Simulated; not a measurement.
# Ba2Cd2Sb2F2, r2SCAN: a self-consistent calculation at fixed positions

Program: an electronic-structure code (development build), plane waves with its own PAW datasets. The cell is strained, with displaced atoms. It was generated, and needn't be a real material.

## Input

Lengths are in Å, energies in eV and positions fractional. Keys for the starting density, mixing and convergence are left out.

```yaml
crystal:
  lattice:
    - [4.537322, 0.000337, -0.010218]
    - [0.000337, 4.648344, 0.06554]
    - [-0.021734, 0.139405, 10.024285]
  atoms:
    - { symbol: Ba, position: [0.23628, 0.261148, 0.372004] }
    - { symbol: Ba, position: [0.763216, 0.801893, 0.65775] }
    - { symbol: Cd, position: [0.297773, 0.765065, 0.003946] }
    - { symbol: Cd, position: [0.777202, 0.254672, 0.023509] }
    - { symbol: Sb, position: [0.23361, 0.284163, 0.819606] }
    - { symbol: Sb, position: [0.700869, 0.752086, 0.206979] }
    - { symbol: F, position: [0.274439, 0.751539, 0.519926] }
    - { symbol: F, position: [0.733265, 0.201252, 0.485073] }
kpoints:
  mp_grid: { grid: [4, 4, 2], shift: [0.0, 0.0, 0.0] }
magnetization:
  spin_polarized: false
scf:
  occupations: { method: fermi_dirac }
  lower_state_search: "off"
hamiltonian:
  pseudopotentials: { kind: paw }
  xc: r2scan
basis:
  ecutwfc: 500
```

## Result

- Free energy: -43092.8574 eV per cell, -5386.6072 eV per atom (its zero depends on the PAW datasets)
- Energy extrapolated to zero smearing: -43092.8562 eV per cell
- Valence electrons: 104
- k-points at the start of the run: 20
- Spin: not polarised

Electrons near each atom are the smooth valence density's integral over a sphere (radii in Å: Ba 1.40, Cd 1.40, Sb 1.40, F 0.96). The spheres may overlap, only waves up to 11 Å⁻¹ are summed, and the values aren't ionic charges.

| Atom | Electrons |
|---|---|
| Ba 1 | 7.35 |
| Ba 2 | 7.34 |
| Cd 3 | 18.70 |
| Cd 4 | 18.67 |
| Sb 5 | 13.18 |
| Sb 6 | 13.20 |
| F 7 | 6.72 |
| F 8 | 6.74 |

Long-wave Fourier components of the smooth valence density, as its integral over the cell times exp(-iG·r), in electrons:

| h k l | d, Å | Re | Im |
|---|---|---|---|
| 0 0 1 | 10.021 | 23.3 | -2.89 |
| 0 0 2 | 5.011 | 24.9 | -2.56 |
| 0 1 0 | 4.647 | 2.24 | 0.20 |
| 1 0 0 | 4.537 | -5.09 | 0.02 |
| 0 1 1 | 4.262 | 6.71 | -1.59 |
| 0 1 -1 | 4.171 | -11.9 | -0.16 |
| 1 0 -1 | 4.140 | -16.7 | -4.83 |
| 1 0 1 | 4.127 | 13.9 | 3.22 |
| 0 1 2 | 3.456 | 23.2 | -5.90 |
| 1 0 -2 | 3.371 | -22.8 | -5.22 |
| 0 1 -2 | 3.361 | -15.6 | -0.13 |
| 1 0 2 | 3.356 | 19.3 | -1.36 |
| 0 0 3 | 3.340 | 6.90 | -4.58 |
| 1 1 0 | 3.247 | 12.0 | -7.13 |

This state isn't known to be the ground state.
